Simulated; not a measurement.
# Pb2BaP2As, a composed functional: a self-consistent calculation at fixed positions

Program: an electronic-structure code (development build), plane waves with its own PAW datasets. The cell is a crystal's, with a point defect. It was generated, and needn't be a real material.

## Input

Lengths are in Å, energies in eV and positions fractional. Keys for the starting density, mixing and convergence are left out.

```yaml
crystal:
  lattice:
    - [0.001504, 4.50909, 0.021019]
    - [4.512685, 0.001504, -0.003032]
    - [2.262007, 2.221244, -7.313613]
  atoms:
    - { symbol: Pb, position: [0.74479, 0.236027, 0.494943] }
    - { symbol: Pb, position: [0.225502, 0.731246, 0.510301] }
    - { symbol: Ba, position: [0.974988, 0.99759, 0.023311] }
    - { symbol: P, position: [0.354292, 0.339485, 0.277654] }
    - { symbol: P, position: [0.660227, 0.665194, 0.703783] }
    - { symbol: As, position: [0.422279, 0.521366, 0.989759] }
kpoints:
  mp_grid: { grid: [4, 4, 3], shift: [0.0, 0.5, 0.0] }
magnetization:
  spin_polarized: false
scf:
  occupations: { method: fermi_dirac, width: 0.0617 }
  lower_state_search: "off"
hamiltonian:
  pseudopotentials: { kind: paw }
  xc: { exchange: slater, correlation: lda }
basis:
  ecutwfc: 420
```

## Result

- Free energy: -35209.2247 eV per cell, -5868.2041 eV per atom (its zero depends on the PAW datasets)
- Energy extrapolated to zero smearing: -35209.2063 eV per cell
- Valence electrons: 63
- k-points at the start of the run: 24
- Spin: not polarised

Electrons near each atom are the smooth valence density's integral over a sphere (radii in Å: Pb 1.40, Ba 1.40, P 1.39, As 1.40). The spheres may overlap, only waves up to 11 Å⁻¹ are summed, and the values aren't ionic charges.

| Atom | Electrons |
|---|---|
| Pb 1 | 12.21 |
| Pb 2 | 12.21 |
| Ba 3 | 7.40 |
| P 4 | 4.69 |
| P 5 | 4.79 |
| As 6 | 14.64 |

Long-wave Fourier components of the smooth valence density, as its integral over the cell times exp(-iG·r), in electrons:

| h k l | d, Å | Re | Im |
|---|---|---|---|
| 0 0 1 | 7.322 | -4.79 | 0.00 |
| 1 0 0 | 4.321 | -7.53 | -4.59 |
| 0 1 1 | 4.314 | -11.6 | -0.13 |
| 0 1 0 | 4.311 | -9.98 | 1.72 |
| 1 0 1 | 4.298 | -9.08 | -6.42 |
| 0 0 2 | 3.661 | 29.2 | -1.01 |
| 1 0 -1 | 3.328 | -3.66 | -3.89 |
| 0 1 2 | 3.316 | -1.89 | -0.57 |
| 0 1 -1 | 3.312 | -1.39 | 2.61 |
| 1 0 2 | 3.297 | -1.55 | -6.57 |
| 1 1 1 | 3.191 | 1.60 | 1.54 |
| 1 -1 0 | 3.188 | 0.31 | 6.70 |
| 1 -1 -1 | 2.932 | 25.4 | 6.36 |
| 1 1 0 | 2.931 | 25.4 | 6.94 |

This state isn't known to be the ground state.
